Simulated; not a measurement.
# Br11TlLu2Cs4, RPBE: a self-consistent calculation at fixed positions

Program: an electronic-structure code (development build), plane waves with its own PAW datasets. The cell is a crystal's, with a point defect. It was generated, and needn't be a real material.

## Input

Lengths are in Å, energies in eV and positions fractional. Keys for the starting density, mixing and convergence are left out.

```yaml
crystal:
  lattice:
    - [7.479821, 0.023715, 0.037995]
    - [-3.688569, 6.579721, 6.23796]
    - [3.750177, -6.467259, 6.155824]
  atoms:
    - { symbol: Br, position: [0.148205, 0.035469, 0.2132] }
    - { symbol: Br, position: [0.162798, 0.535763, 0.714676] }
    - { symbol: Br, position: [0.163181, 0.795851, 0.456467] }
    - { symbol: Br, position: [0.16419, 0.275189, 0.948539] }
    - { symbol: Br, position: [0.650042, 0.032486, 0.221744] }
    - { symbol: Br, position: [0.651465, 0.536616, 0.703326] }
    - { symbol: Br, position: [0.832319, 0.470242, 0.29859] }
    - { symbol: Br, position: [0.85536, 0.958211, 0.788655] }
    - { symbol: Br, position: [0.324167, 0.45426, 0.278413] }
    - { symbol: Br, position: [0.330052, 0.957757, 0.789842] }
    - { symbol: Br, position: [0.837221, 0.692718, 0.058079] }
    - { symbol: Tl, position: [0.824494, 0.216008, 0.548396] }
    - { symbol: Lu, position: [0.994211, 0.004023, 0.008949] }
    - { symbol: Lu, position: [0.009368, 0.499393, 0.507767] }
    - { symbol: Cs, position: [0.691096, 0.80573, 0.4485] }
    - { symbol: Cs, position: [0.65619, 0.300726, 0.973092] }
    - { symbol: Cs, position: [0.356337, 0.721419, 0.025408] }
    - { symbol: Cs, position: [0.303652, 0.205063, 0.551201] }
kpoints:
  mp_grid: { grid: [3, 2, 2], shift: [0.5, 0.0, 0.0] }
magnetization:
  spin_polarized: false
scf:
  occupations: { method: fermi_dirac }
  lower_state_search: "off"
hamiltonian:
  pseudopotentials: { kind: paw }
  xc: rpbe
basis:
  ecutwfc: 420
```

## Result

- Free energy: -94380.6063 eV per cell, -5243.3670 eV per atom (its zero depends on the PAW datasets)
- Energy extrapolated to zero smearing: -94380.6058 eV per cell
- Valence electrons: 176
- k-points at the start of the run: 8
- Spin: not polarised

Electrons near each atom are the smooth valence density's integral over a sphere (radii in Å: Br 1.40, Tl 1.40, Lu 1.40, Cs 1.40). The spheres may overlap, only waves up to 11 Å⁻¹ are summed, and the values aren't ionic charges.

| Atom | Electrons |
|---|---|
| Br 1 | 6.20 |
| Br 2 | 6.15 |
| Br 3 | 6.11 |
| Br 4 | 6.20 |
| Br 5 | 6.15 |
| Br 6 | 6.12 |
| Br 7 | 6.11 |
| Br 8 | 6.17 |
| Br 9 | 6.14 |
| Br 10 | 6.14 |
| Br 11 | 6.12 |
| Tl 12 | 11.19 |
| Lu 13 | 22.99 |
| Lu 14 | 23.01 |
| Cs 15 | 6.71 |
| Cs 16 | 6.71 |
| Cs 17 | 6.71 |
| Cs 18 | 6.71 |

Long-wave Fourier components of the smooth valence density, as its integral over the cell times exp(-iG·r), in electrons:

| h k l | d, Å | Re | Im |
|---|---|---|---|
| 0 1 0 | 9.075 | 1.97 | -5.65 |
| 0 0 1 | 8.912 | -5.24 | 1.19 |
| 0 1 -1 | 6.534 | 37.7 | 6.57 |
| 1 0 0 | 6.509 | 47.1 | 3.55 |
| 1 -1 1 | 6.474 | 44.9 | -6.51 |
| 1 0 1 | 6.432 | -2.89 | -2.53 |
| 1 -1 0 | 6.375 | -1.02 | 4.19 |
| 0 1 1 | 6.196 | 45.5 | 2.16 |
| 1 1 0 | 4.618 | 3.89 | -1.66 |
| 1 -2 1 | 4.573 | 6.12 | 7.76 |
| 1 0 -1 | 4.554 | -5.73 | -3.48 |
| 1 -1 2 | 4.550 | -3.89 | 4.43 |
| 0 2 0 | 4.537 | 36.7 | -0.77 |
| 1 1 1 | 4.528 | 40.7 | -0.12 |

This state isn't known to be the ground state.
